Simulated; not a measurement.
# BrBeAs3, PBEsol: a self-consistent calculation at fixed positions

Program: an electronic-structure code (development build), plane waves with its own PAW datasets. The cell is a known structure type with other elements put in, then strained and with its atoms displaced. It was generated, and needn't be a real material.

## Input

Lengths are in Å, energies in eV and positions fractional. Keys for the starting density, mixing and convergence are left out.

```yaml
crystal:
  lattice:
    - [3.99578, 0.03894, -0.026295]
    - [0.03894, 3.955661, 0.059287]
    - [-0.026295, 0.059287, 4.123653]
  atoms:
    - { symbol: Br, position: [0.494118, 0.514492, 0.497473] }
    - { symbol: Be, position: [0.009836, 0.007476, 0.994594] }
    - { symbol: As, position: [0.000118, 0.008895, 0.494193] }
    - { symbol: As, position: [0.492208, 0.002028, 0.99088] }
    - { symbol: As, position: [0.990977, 0.510876, 0.985714] }
kpoints:
  mp_grid: { grid: [5, 5, 5], shift: [0.5, 0.0, 0.0] }
magnetization:
  spin_polarized: false
scf:
  occupations: { method: cold, width: 0.0504 }
  lower_state_search: "off"
hamiltonian:
  pseudopotentials: { kind: paw }
  xc: pbesol
basis:
  ecutwfc: 420
```

## Result

- Free energy: -17259.7149 eV per cell, -3451.9430 eV per atom (its zero depends on the PAW datasets)
- Energy extrapolated to zero smearing: -17259.7147 eV per cell
- Valence electrons: 54
- k-points at the start of the run: 63
- Spin: not polarised

Electrons near each atom are the smooth valence density's integral over a sphere (radii in Å: Br 1.40, Be 1.31, As 1.40). The spheres may overlap, only waves up to 11 Å⁻¹ are summed, and the values aren't ionic charges.

| Atom | Electrons |
|---|---|
| Br 1 | 6.29 |
| Be 2 | 4.15 |
| As 3 | 14.36 |
| As 4 | 14.46 |
| As 5 | 14.47 |

Long-wave Fourier components of the smooth valence density, as its integral over the cell times exp(-iG·r), in electrons:

| h k l | d, Å | Re | Im |
|---|---|---|---|
| 0 0 1 | 4.122 | 8.68 | 1.28 |
| 1 0 0 | 3.995 | 8.65 | -0.15 |
| 0 1 0 | 3.954 | 8.66 | 0.32 |
| 0 1 1 | 2.897 | -6.50 | 0.22 |
| 1 0 -1 | 2.888 | -6.50 | 0.10 |
| 1 0 1 | 2.850 | -6.54 | 0.15 |
| 1 1 0 | 2.838 | -6.53 | -0.99 |
| 0 1 -1 | 2.812 | -6.36 | 1.41 |
| 1 -1 0 | 2.783 | -6.44 | -0.97 |
| 1 1 1 | 2.351 | -26.1 | -1.24 |
| 1 -1 -1 | 2.339 | -26.1 | -0.69 |
| 1 1 -1 | 2.325 | -25.8 | 1.82 |
| 1 -1 1 | 2.275 | -25.1 | -3.64 |
| 0 0 2 | 2.061 | 23.0 | 2.74 |

This state isn't known to be the ground state.
